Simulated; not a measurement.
# TiF6Rb2, PBE: a self-consistent calculation at fixed positions

Program: an electronic-structure code (development build), plane waves with its own PAW datasets. The cell is a known structure type with other elements put in, then strained and with its atoms displaced. It was generated, and needn't be a real material.

## Input

Lengths are in Å, energies in eV and positions fractional. Keys for the starting density, mixing and convergence are left out.

```yaml
crystal:
  lattice:
    - [2.867028, 5.142937, -0.100538]
    - [-2.862656, 5.140413, -0.130227]
    - [0.023372, -0.104888, 4.645979]
  atoms:
    - { symbol: Ti, position: [0.978095, 0.013841, 0.995765] }
    - { symbol: F, position: [0.320254, 0.860733, 0.19681] }
    - { symbol: F, position: [0.893976, 0.289462, 0.22224] }
    - { symbol: F, position: [0.826302, 0.819995, 0.186292] }
    - { symbol: F, position: [0.206796, 0.176139, 0.81367] }
    - { symbol: F, position: [0.16349, 0.649869, 0.782495] }
    - { symbol: F, position: [0.65428, 0.199767, 0.77609] }
    - { symbol: Rb, position: [0.349494, 0.348134, 0.274162] }
    - { symbol: Rb, position: [0.674853, 0.649059, 0.741046] }
kpoints:
  mp_grid: { grid: [4, 4, 4], shift: [0.5, 0.5, 0.0] }
magnetization:
  spin_polarized: false
scf:
  occupations: { method: fermi_dirac }
  lower_state_search: "off"
hamiltonian:
  pseudopotentials: { kind: paw }
  xc: pbe
basis:
  ecutwfc: 420
```

## Result

- Free energy: -13895.1439 eV per cell, -1543.9049 eV per atom (its zero depends on the PAW datasets)
- Energy extrapolated to zero smearing: -13895.1439 eV per cell
- Valence electrons: 72
- k-points at the start of the run: 32
- Spin: not polarised

Electrons near each atom are the smooth valence density's integral over a sphere (radii in Å: Ti 1.40, F 0.96, Rb 1.40). The spheres may overlap, only waves up to 11 Å⁻¹ are summed, and the values aren't ionic charges.

| Atom | Electrons |
|---|---|
| Ti 1 | 11.82 |
| F 2 | 6.70 |
| F 3 | 6.75 |
| F 4 | 6.68 |
| F 5 | 6.67 |
| F 6 | 6.68 |
| F 7 | 6.70 |
| Rb 8 | 7.51 |
| Rb 9 | 7.50 |

Long-wave Fourier components of the smooth valence density, as its integral over the cell times exp(-iG·r), in electrons:

| h k l | d, Å | Re | Im |
|---|---|---|---|
| 1 1 0 | 5.138 | 7.34 | 0.96 |
| 1 0 0 | 5.007 | 9.21 | -0.94 |
| 0 1 0 | 5.002 | 8.14 | -2.99 |
| 0 0 1 | 4.642 | 18.4 | 0.63 |
| 1 1 -1 | 3.524 | 10.5 | -0.48 |
| 0 1 -1 | 3.456 | 9.58 | 3.82 |
| 1 0 -1 | 3.426 | 9.54 | 2.52 |
| 1 0 1 | 3.382 | 10.3 | -2.73 |
| 1 1 1 | 3.370 | 3.89 | -0.70 |
| 0 1 1 | 3.351 | 12.2 | -3.24 |
| 2 1 0 | 2.942 | 4.09 | 0.73 |
| 1 2 0 | 2.938 | 4.14 | -5.26 |
| 1 -1 0 | 2.865 | 5.18 | 0.46 |
| 2 2 0 | 2.569 | -10.6 | 2.32 |

This state isn't known to be the ground state.
